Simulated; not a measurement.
# Pd2LaOs3, PBE: a self-consistent calculation at fixed positions

Program: an electronic-structure code (development build), plane waves with its own PAW datasets. The cell is a known structure type with other elements put in, then strained and with its atoms displaced. It was generated, and needn't be a real material.

## Input

Lengths are in Å, energies in eV and positions fractional. Keys for the starting density, mixing and convergence are left out.

```yaml
crystal:
  lattice:
    - [5.497922, -0.040764, -0.242216]
    - [-2.784263, 4.925786, 0.155643]
    - [-0.185864, 0.0306, 4.289835]
  atoms:
    - { symbol: Pd, position: [0.349695, 0.692919, 0.993387] }
    - { symbol: Pd, position: [0.629825, 0.318517, 0.010839] }
    - { symbol: La, position: [0.009835, 0.005482, 0.974099] }
    - { symbol: Os, position: [0.487085, 0.023622, 0.495938] }
    - { symbol: Os, position: [0.540808, 0.512101, 0.488713] }
    - { symbol: Os, position: [0.979463, 0.514668, 0.502427] }
kpoints:
  mp_grid: { grid: [4, 4, 4], shift: [0.5, 0.0, 0.5] }
magnetization:
  spin_polarized: false
scf:
  occupations: { method: fermi_dirac }
  lower_state_search: "off"
hamiltonian:
  pseudopotentials: { kind: paw }
  xc: pbe
basis:
  ecutwfc: 420
```

## Result

- Free energy: -54348.2712 eV per cell, -9058.0452 eV per atom (its zero depends on the PAW datasets)
- Energy extrapolated to zero smearing: -54348.1577 eV per cell
- Valence electrons: 95
- k-points at the start of the run: 32
- Spin: not polarised

Electrons near each atom are the smooth valence density's integral over a sphere (radii in Å: Pd 1.40, La 1.40, Os 1.40). The spheres may overlap, only waves up to 11 Å⁻¹ are summed, and the values aren't ionic charges.

| Atom | Electrons |
|---|---|
| Pd 1 | 17.42 |
| Pd 2 | 17.66 |
| La 3 | 8.18 |
| Os 4 | 14.81 |
| Os 5 | 14.90 |
| Os 6 | 14.81 |

Long-wave Fourier components of the smooth valence density, as its integral over the cell times exp(-iG·r), in electrons:

| h k l | d, Å | Re | Im |
|---|---|---|---|
| 0 1 0 | 4.905 | -17.2 | 0.43 |
| 1 -1 0 | 4.814 | -19.1 | -9.55 |
| 1 0 0 | 4.758 | -24.2 | 2.12 |
| 0 0 1 | 4.277 | -0.72 | -0.30 |
| 1 -1 -1 | 3.338 | 4.05 | 4.84 |
| 1 0 -1 | 3.296 | -2.90 | -6.46 |
| 0 1 1 | 3.245 | 3.49 | 1.24 |
| 0 1 -1 | 3.203 | 5.80 | -1.13 |
| 1 0 1 | 3.077 | -0.86 | -2.14 |
| 1 -1 1 | 3.073 | 0.74 | 4.83 |
| 1 -2 0 | 2.825 | 17.0 | 3.43 |
| 1 1 0 | 2.791 | 15.4 | -2.21 |
| 2 -1 0 | 2.741 | 16.6 | 6.31 |
| 0 2 0 | 2.452 | 9.78 | -3.66 |

This state isn't known to be the ground state.
